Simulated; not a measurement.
# Se4As4Nd4, a composed functional: a self-consistent calculation at fixed positions

Program: an electronic-structure code (development build), plane waves with its own PAW datasets. The cell matches entry 7222850 of the Crystallography Open Database, at 0.979 times its volume per atom.

## Input

Lengths are in Å, energies in eV and positions fractional. Keys for the starting density, mixing and convergence are left out.

```yaml
crystal:
  lattice:
    - [4.006756, 0.0, 0.0]
    - [0.0, 4.007252, 0.0]
    - [0.0, 0.0, 17.518014]
  atoms:
    - { symbol: Se, position: [0.248, 0.7465, 0.18591] }
    - { symbol: Se, position: [0.252, 0.7535, 0.68591] }
    - { symbol: Se, position: [0.752, 0.2535, 0.81409] }
    - { symbol: Se, position: [0.748, 0.2465, 0.31409] }
    - { symbol: As, position: [0.2362, 0.2638, 0.99997] }
    - { symbol: As, position: [0.2638, 0.2362, 0.49997] }
    - { symbol: As, position: [0.7638, 0.7362, 3.0e-05] }
    - { symbol: As, position: [0.7362, 0.7638, 0.50003] }
    - { symbol: Nd, position: [0.2454, 0.7444, 0.35971] }
    - { symbol: Nd, position: [0.2546, 0.7556, 0.85971] }
    - { symbol: Nd, position: [0.7546, 0.2556, 0.64029] }
    - { symbol: Nd, position: [0.7454, 0.2444, 0.14029] }
kpoints:
  mp_grid: { grid: [5, 5, 1], shift: [0.0, 0.0, 0.5] }
magnetization:
  spin_polarized: false
scf:
  occupations: { method: fermi_dirac, width: 0.0731 }
  lower_state_search: "off"
hamiltonian:
  pseudopotentials: { kind: paw }
  xc: { exchange: { pbe: 0.73, b88: 0.27 }, correlation: lyp }
basis:
  ecutwfc: 420
```

## Result

- Free energy: -70660.0035 eV per cell, -5888.3336 eV per atom (its zero depends on the PAW datasets)
- Energy extrapolated to zero smearing: -70659.3404 eV per cell
- Valence electrons: 180
- k-points at the start of the run: 13
- Spin: not polarised

Electrons near each atom are the smooth valence density's integral over a sphere (radii in Å: Se 1.40, As 1.40, Nd 1.40). The spheres may overlap, only waves up to 11 Å⁻¹ are summed, and the values aren't ionic charges.

| Atom | Electrons |
|---|---|
| Se 1 | 15.17 |
| Se 2 | 15.17 |
| Se 3 | 15.17 |
| Se 4 | 15.17 |
| As 5 | 13.99 |
| As 6 | 13.99 |
| As 7 | 13.99 |
| As 8 | 13.99 |
| Nd 9 | 11.53 |
| Nd 10 | 11.53 |
| Nd 11 | 11.53 |
| Nd 12 | 11.53 |

Long-wave Fourier components of the smooth valence density, as its integral over the cell times exp(-iG·r), in electrons:

| h k l | d, Å | Re | Im |
|---|---|---|---|
| 0 0 2 | 8.759 | 5.05 | 0.00 |
| 0 0 4 | 4.380 | 11.7 | 0.00 |
| 0 1 1 | 3.906 | -3.71 | 0.00 |
| 0 1 -1 | 3.906 | -3.71 | 0.00 |
| 1 0 1 | 3.906 | 3.66 | 0.00 |
| 1 0 -1 | 3.906 | 3.66 | 0.00 |
| 0 1 2 | 3.644 | 3.65 | 0.00 |
| 0 1 -2 | 3.644 | -3.65 | 0.00 |
| 1 0 2 | 3.644 | -3.61 | 0.00 |
| 1 0 -2 | 3.644 | 3.61 | 0.00 |
| 0 1 3 | 3.304 | -3.65 | 0.00 |
| 0 1 -3 | 3.304 | -3.65 | 0.00 |
| 1 0 3 | 3.304 | 3.90 | 0.00 |
| 1 0 -3 | 3.304 | 3.90 | 0.00 |

A later search on this cell and these settings reached a state 1.1 meV per atom lower, so the state above isn't the ground state.
